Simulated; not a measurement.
# K2OsCl6, LDA: a self-consistent calculation at fixed positions

Program: an electronic-structure code (development build), plane waves with its own PAW datasets. The cell is strained, with displaced atoms. It was generated, and needn't be a real material.

## Input

Lengths are in Å, energies in eV and positions fractional. Keys for the starting density, mixing and convergence are left out.

```yaml
crystal:
  lattice:
    - [0.167417, 4.876412, 5.040858]
    - [4.863662, 0.330416, 4.877859]
    - [4.999753, 4.849505, 0.194324]
  atoms:
    - { symbol: K, position: [0.22764, 0.210896, 0.223046] }
    - { symbol: K, position: [0.712317, 0.756514, 0.792767] }
    - { symbol: Os, position: [0.019797, 0.002865, 0.966652] }
    - { symbol: Cl, position: [0.784112, 0.262949, 0.218885] }
    - { symbol: Cl, position: [0.242523, 0.679087, 0.298064] }
    - { symbol: Cl, position: [0.206362, 0.780186, 0.781709] }
    - { symbol: Cl, position: [0.75551, 0.257434, 0.742598] }
    - { symbol: Cl, position: [0.256019, 0.195729, 0.800763] }
    - { symbol: Cl, position: [0.73013, 0.787202, 0.250581] }
kpoints:
  mp_grid: { grid: [3, 4, 3], shift: [0.5, 0.5, 0.0] }
magnetization:
  spin_polarized: false
scf:
  occupations: { method: fermi_dirac }
  lower_state_search: "off"
hamiltonian:
  pseudopotentials: { kind: paw }
  xc: lda
basis:
  ecutwfc: 420
```

## Result

- Free energy: -20383.7648 eV per cell, -2264.8628 eV per atom (its zero depends on the PAW datasets)
- Energy extrapolated to zero smearing: -20383.6182 eV per cell
- Valence electrons: 76
- k-points at the start of the run: 18
- Spin: not polarised

Electrons near each atom are the smooth valence density's integral over a sphere (radii in Å: K 1.40, Os 1.40, Cl 1.28). The spheres may overlap, only waves up to 11 Å⁻¹ are summed, and the values aren't ionic charges.

| Atom | Electrons |
|---|---|
| K 1 | 7.84 |
| K 2 | 7.82 |
| Os 3 | 15.33 |
| Cl 4 | 6.20 |
| Cl 5 | 6.12 |
| Cl 6 | 6.60 |
| Cl 7 | 6.23 |
| Cl 8 | 6.39 |
| Cl 9 | 6.17 |

Long-wave Fourier components of the smooth valence density, as the integral over the cell of the density times exp(-iG·r), in electrons:

| h k l | d, Å | Re | Im |
|---|---|---|---|
| 1 1 1 | 5.812 | 10.9 | -0.24 |
| 1 0 0 | 5.546 | 14.7 | -1.59 |
| 0 0 1 | 5.505 | 18.0 | 2.26 |
| 0 1 0 | 5.295 | 16.1 | -0.48 |
| 1 1 0 | 4.852 | 9.42 | -5.76 |
| 0 1 1 | 4.841 | 10.5 | 2.75 |
| 1 0 1 | 4.681 | 9.30 | -0.41 |
| 2 1 1 | 3.502 | 11.6 | 2.82 |
| 1 1 2 | 3.477 | 11.0 | 4.19 |
| 1 2 1 | 3.432 | 11.2 | 8.09 |
| 1 0 -1 | 3.422 | 12.5 | -1.63 |
| 1 -1 0 | 3.263 | 12.5 | 0.05 |
| 0 1 -1 | 3.250 | 14.0 | -5.43 |
| 2 2 1 | 2.999 | 12.0 | 2.32 |

This state isn't known to be the ground state.
